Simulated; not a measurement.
# B6Si, a composed functional: a self-consistent calculation at fixed positions

Program: an electronic-structure code (development build), plane waves with its own PAW datasets. The cell is a known structure type with other elements put in, at an estimated volume, with no exact symmetry. It was generated, and needn't be a real material.

## Input

Lengths are in Å, energies in eV and positions fractional. Keys for the starting density, mixing and convergence are left out.

```yaml
crystal:
  lattice:
    - [4.20186826, 0.07032102, -0.02591903]
    - [0.07032102, 4.27169314, -0.06367798]
    - [-0.02591903, -0.06367798, 4.20449287]
  atoms:
    - { symbol: B, position: [0.214038, 0.459966, 0.484231] }
    - { symbol: B, position: [0.486708, 0.231993, 0.496261] }
    - { symbol: B, position: [0.784122, 0.497242, 0.500472] }
    - { symbol: B, position: [0.525043, 0.786909, 0.513875] }
    - { symbol: B, position: [0.50166, 0.513061, 0.215798] }
    - { symbol: B, position: [0.501413, 0.495746, 0.772861] }
    - { symbol: Si, position: [0.955878, 0.032197, 0.998386] }
kpoints:
  mp_grid: { grid: [4, 4, 4], shift: [0.5, 0.5, 0.5] }
magnetization:
  spin_polarized: false
scf:
  occupations: { method: fermi_dirac }
  lower_state_search: "off"
hamiltonian:
  pseudopotentials: { kind: paw }
  xc: { exchange: r2scan, correlation: pbe }
basis:
  ecutwfc: 500
```

## Result

- Free energy: -1573.4569 eV per cell, -224.7796 eV per atom (its zero depends on the PAW datasets)
- Energy extrapolated to zero smearing: -1573.4568 eV per cell
- Valence electrons: 22
- k-points at the start of the run: 32
- Spin: not polarised

Electrons near each atom are the smooth valence density's integral over a sphere (radii in Å: B 1.15, Si 1.40). The spheres may overlap, only waves up to 11 Å⁻¹ are summed, and the values aren't ionic charges.

| Atom | Electrons |
|---|---|
| B 1 | 3.66 |
| B 2 | 3.86 |
| B 3 | 3.71 |
| B 4 | 3.44 |
| B 5 | 3.57 |
| B 6 | 3.69 |
| Si 7 | 2.39 |

Long-wave Fourier components of the smooth valence density, as its integral over the cell times exp(-iG·r), in electrons:

| h k l | d, Å | Re | Im |
|---|---|---|---|
| 0 1 0 | 4.269 | -5.75 | -0.86 |
| 0 0 1 | 4.203 | -5.69 | -0.02 |
| 1 0 0 | 4.200 | -5.57 | 0.67 |
| 1 1 0 | 3.044 | 2.07 | -0.08 |
| 0 1 -1 | 3.040 | 2.79 | 0.19 |
| 1 0 -1 | 2.988 | 2.66 | 0.25 |
| 1 0 1 | 2.954 | 2.29 | -0.04 |
| 0 1 1 | 2.951 | 2.54 | 0.47 |
| 1 -1 0 | 2.946 | 3.04 | 0.38 |
| 1 1 -1 | 2.501 | 1.99 | -0.04 |
| 1 1 1 | 2.432 | 1.97 | 0.06 |
| 1 -1 1 | 2.426 | 0.95 | 0.20 |
| 1 -1 -1 | 2.398 | 0.69 | 0.14 |
| 0 2 0 | 2.134 | 1.44 | 0.43 |

This state isn't known to be the ground state.
